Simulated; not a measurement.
# O4Tl2Cr2, r2SCAN: a self-consistent calculation at fixed positions

Program: an electronic-structure code (development build), plane waves with its own PAW datasets. The cell is a known structure type with other elements put in, at an estimated volume. It was generated, and needn't be a real material.

## Input

Lengths are in Å, energies in eV and positions fractional. Keys for the starting density, mixing and convergence are left out.

```yaml
crystal:
  lattice:
    - [2.716532, 4.705168, 0.0]
    - [-2.716532, 4.705168, 0.0]
    - [-2.716532, 1.568386, 4.668444]
  atoms:
    - { symbol: O, position: [0.5, 0.5, 0.0] }
    - { symbol: O, position: [0.0, 0.5, 0.0] }
    - { symbol: O, position: [0.5, 0.0, 0.0] }
    - { symbol: O, position: [0.5, 0.0, 0.5] }
    - { symbol: Tl, position: [0.123, 0.754, 0.369] }
    - { symbol: Tl, position: [0.877, 0.246, 0.631] }
    - { symbol: Cr, position: [0.381, 0.238, 0.143] }
    - { symbol: Cr, position: [0.619, 0.762, 0.857] }
kpoints:
  mp_grid: { grid: [4, 5, 4], shift: [0.0, 0.0, 0.0] }
magnetization:
  spin_polarized: false
scf:
  occupations: { method: fermi_dirac }
  lower_state_search: "off"
hamiltonian:
  pseudopotentials: { kind: paw }
  xc: r2scan
basis:
  ecutwfc: 500
```

## Result

- Free energy: -31955.6441 eV per cell, -3994.4555 eV per atom (its zero depends on the PAW datasets)
- Energy extrapolated to zero smearing: -31955.5532 eV per cell
- Valence electrons: 78
- k-points at the start of the run: 42
- Spin: not polarised

Electrons near each atom are the smooth valence density's integral over a sphere (radii in Å: O 0.95, Tl 1.40, Cr 1.40). The spheres may overlap, only waves up to 11 Å⁻¹ are summed, and the values aren't ionic charges.

| Atom | Electrons |
|---|---|
| O 1 | 5.86 |
| O 2 | 5.86 |
| O 3 | 5.86 |
| O 4 | 5.93 |
| Tl 5 | 11.22 |
| Tl 6 | 11.22 |
| Cr 7 | 16.28 |
| Cr 8 | 16.28 |

Long-wave Fourier components of the smooth valence density, as its integral over the cell times exp(-iG·r), in electrons:

| h k l | d, Å | Re | Im |
|---|---|---|---|
| 0 0 1 | 4.668 | 11.8 | 0.00 |
| 1 0 0 | 4.460 | -13.6 | 0.00 |
| 0 1 1 | 4.460 | -13.6 | 0.00 |
| 1 1 0 | 4.460 | -13.6 | 0.00 |
| 0 1 0 | 3.905 | 2.02 | 0.00 |
| 1 0 -1 | 3.905 | 2.02 | 0.00 |
| 1 1 1 | 3.905 | 2.02 | 0.00 |
| 0 1 2 | 2.809 | -30.4 | 0.00 |
| 1 0 1 | 2.809 | -30.4 | 0.00 |
| 1 1 -1 | 2.809 | -30.4 | 0.00 |
| 1 2 1 | 2.716 | 29.6 | 0.00 |
| 1 -1 -1 | 2.716 | 29.6 | 0.00 |
| 2 1 0 | 2.716 | 29.6 | 0.00 |
| 1 0 -2 | 2.407 | -2.35 | 0.00 |

This state isn't known to be the ground state.
